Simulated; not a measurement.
# Ge4La4Sc2, a composed functional: a self-consistent calculation at fixed positions

Program: an electronic-structure code (development build), plane waves with its own PAW datasets. The cell is a known structure type with other elements put in, then strained and with its atoms displaced. It was generated, and needn't be a real material.

## Input

Lengths are in Å, energies in eV and positions fractional. Keys for the starting density, mixing and convergence are left out.

```yaml
crystal:
  lattice:
    - [7.662682, -0.273847, 0.053605]
    - [-0.273847, 7.776384, -0.086592]
    - [0.031594, -0.051037, 4.507011]
  atoms:
    - { symbol: Ge, position: [0.375785, 0.883288, 0.998737] }
    - { symbol: Ge, position: [0.112751, 0.3709, 0.982633] }
    - { symbol: Ge, position: [0.6243, 0.113268, 0.996674] }
    - { symbol: Ge, position: [0.882956, 0.615616, 0.992035] }
    - { symbol: La, position: [0.181429, 0.675591, 0.495446] }
    - { symbol: La, position: [0.322988, 0.184374, 0.520023] }
    - { symbol: La, position: [0.811305, 0.309224, 0.496949] }
    - { symbol: La, position: [0.678109, 0.816299, 0.491949] }
    - { symbol: Sc, position: [0.002193, 0.993189, 0.994657] }
    - { symbol: Sc, position: [0.501035, 0.495574, 0.993423] }
kpoints:
  mp_grid: { grid: [3, 3, 4], shift: [0.0, 0.0, 0.0] }
magnetization:
  spin_polarized: false
scf:
  occupations: { method: fermi_dirac, width: 0.0775 }
  lower_state_search: "off"
hamiltonian:
  pseudopotentials: { kind: paw }
  xc: { exchange: r2scan, correlation: pbe }
basis:
  ecutwfc: 500
```

## Result

- Free energy: -46555.0941 eV per cell, -4655.5094 eV per atom (its zero depends on the PAW datasets)
- Energy extrapolated to zero smearing: -46555.0207 eV per cell
- Valence electrons: 122
- k-points at the start of the run: 19
- Spin: not polarised

Electrons near each atom are the smooth valence density's integral over a sphere (radii in Å: Ge 1.40, La 1.40, Sc 1.40). The spheres may overlap, only waves up to 11 Å⁻¹ are summed, and the values aren't ionic charges.

| Atom | Electrons |
|---|---|
| Ge 1 | 13.07 |
| Ge 2 | 13.04 |
| Ge 3 | 13.09 |
| Ge 4 | 13.03 |
| La 5 | 8.20 |
| La 6 | 8.18 |
| La 7 | 8.21 |
| La 8 | 8.19 |
| Sc 9 | 9.32 |
| Sc 10 | 9.31 |

Long-wave Fourier components of the smooth valence density, as its integral over the cell times exp(-iG·r), in electrons:

| h k l | d, Å | Re | Im |
|---|---|---|---|
| 0 1 0 | 7.760 | 0.75 | -0.82 |
| 1 0 0 | 7.648 | 0.29 | 0.39 |
| 1 -1 0 | 5.650 | -14.4 | -0.12 |
| 1 1 0 | 5.264 | -13.4 | -0.15 |
| 0 0 1 | 4.506 | 36.4 | 3.01 |
| 0 1 -1 | 3.934 | -0.77 | 0.65 |
| 1 0 1 | 3.904 | 2.52 | 0.79 |
| 0 2 0 | 3.880 | 3.23 | 0.49 |
| 1 0 -1 | 3.861 | 0.13 | -0.70 |
| 0 1 1 | 3.860 | 2.41 | -0.92 |
| 2 0 0 | 3.824 | 3.32 | -0.54 |
| 1 -1 1 | 3.567 | -5.11 | -0.08 |
| 1 -2 0 | 3.563 | -16.4 | 0.78 |
| 2 -1 0 | 3.530 | 13.4 | -0.53 |

This state isn't known to be the ground state.
